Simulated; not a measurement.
# InK2I6, a composed functional: a self-consistent calculation at fixed positions

Program: an electronic-structure code (development build), plane waves with its own PAW datasets. The cell is a known structure type with other elements put in, then strained and with its atoms displaced. It was generated, and needn't be a real material.

## Input

Lengths are in Å, energies in eV and positions fractional. Keys for the starting density, mixing and convergence are left out.

```yaml
crystal:
  lattice:
    - [0.044803, 5.50348, 5.505749]
    - [5.402309, 0.023944, 5.526609]
    - [5.435573, 5.557604, -0.00932]
  atoms:
    - { symbol: In, position: [0.959363, 0.035437, 0.973776] }
    - { symbol: K, position: [0.262216, 0.229527, 0.255799] }
    - { symbol: K, position: [0.759457, 0.741576, 0.745355] }
    - { symbol: I, position: [0.749644, 0.256778, 0.236851] }
    - { symbol: I, position: [0.250319, 0.761496, 0.244094] }
    - { symbol: I, position: [0.258157, 0.73687, 0.772422] }
    - { symbol: I, position: [0.737672, 0.254778, 0.745694] }
    - { symbol: I, position: [0.233037, 0.244591, 0.77132] }
    - { symbol: I, position: [0.754515, 0.744958, 0.274921] }
kpoints:
  mp_grid: { grid: [3, 3, 3], shift: [0.5, 0.0, 0.5] }
magnetization:
  spin_polarized: false
scf:
  occupations: { method: fermi_dirac, width: 0.0489 }
  lower_state_search: "off"
hamiltonian:
  pseudopotentials: { kind: paw }
  xc: { exchange: b88, correlation: lda }
basis:
  ecutwfc: 420
```

## Result

- Free energy: -54377.6763 eV per cell, -6041.9640 eV per atom (its zero depends on the PAW datasets)
- Energy extrapolated to zero smearing: -54377.6290 eV per cell
- Valence electrons: 133
- k-points at the start of the run: 14
- Spin: not polarised

Electrons near each atom are the smooth valence density's integral over a sphere (radii in Å: In 1.40, K 1.40, I 1.40). The spheres may overlap, only waves up to 11 Å⁻¹ are summed, and the values aren't ionic charges.

| Atom | Electrons |
|---|---|
| In 1 | 11.73 |
| K 2 | 7.80 |
| K 3 | 7.80 |
| I 4 | 15.20 |
| I 5 | 15.13 |
| I 6 | 15.18 |
| I 7 | 15.29 |
| I 8 | 15.20 |
| I 9 | 15.18 |

Long-wave Fourier components of the smooth valence density, as its integral over the cell times exp(-iG·r), in electrons:

| h k l | d, Å | Re | Im |
|---|---|---|---|
| 0 0 1 | 6.362 | 13.7 | 1.73 |
| 1 1 1 | 6.348 | 14.0 | 1.84 |
| 0 1 0 | 6.310 | 10.2 | -2.41 |
| 1 0 0 | 6.279 | 10.7 | 2.80 |
| 1 1 0 | 5.521 | 25.1 | -2.55 |
| 1 0 1 | 5.518 | 23.6 | -1.14 |
| 0 1 1 | 5.396 | 24.7 | -5.35 |
| 0 1 -1 | 3.914 | -4.16 | -3.46 |
| 2 1 1 | 3.892 | -4.13 | 1.47 |
| 1 1 2 | 3.886 | -4.15 | -1.56 |
| 1 2 1 | 3.863 | -3.47 | 1.66 |
| 1 0 -1 | 3.855 | -2.96 | -4.43 |
| 1 -1 0 | 3.831 | -4.44 | 1.34 |
| 1 0 2 | 3.338 | 11.8 | 4.51 |

This state isn't known to be the ground state.
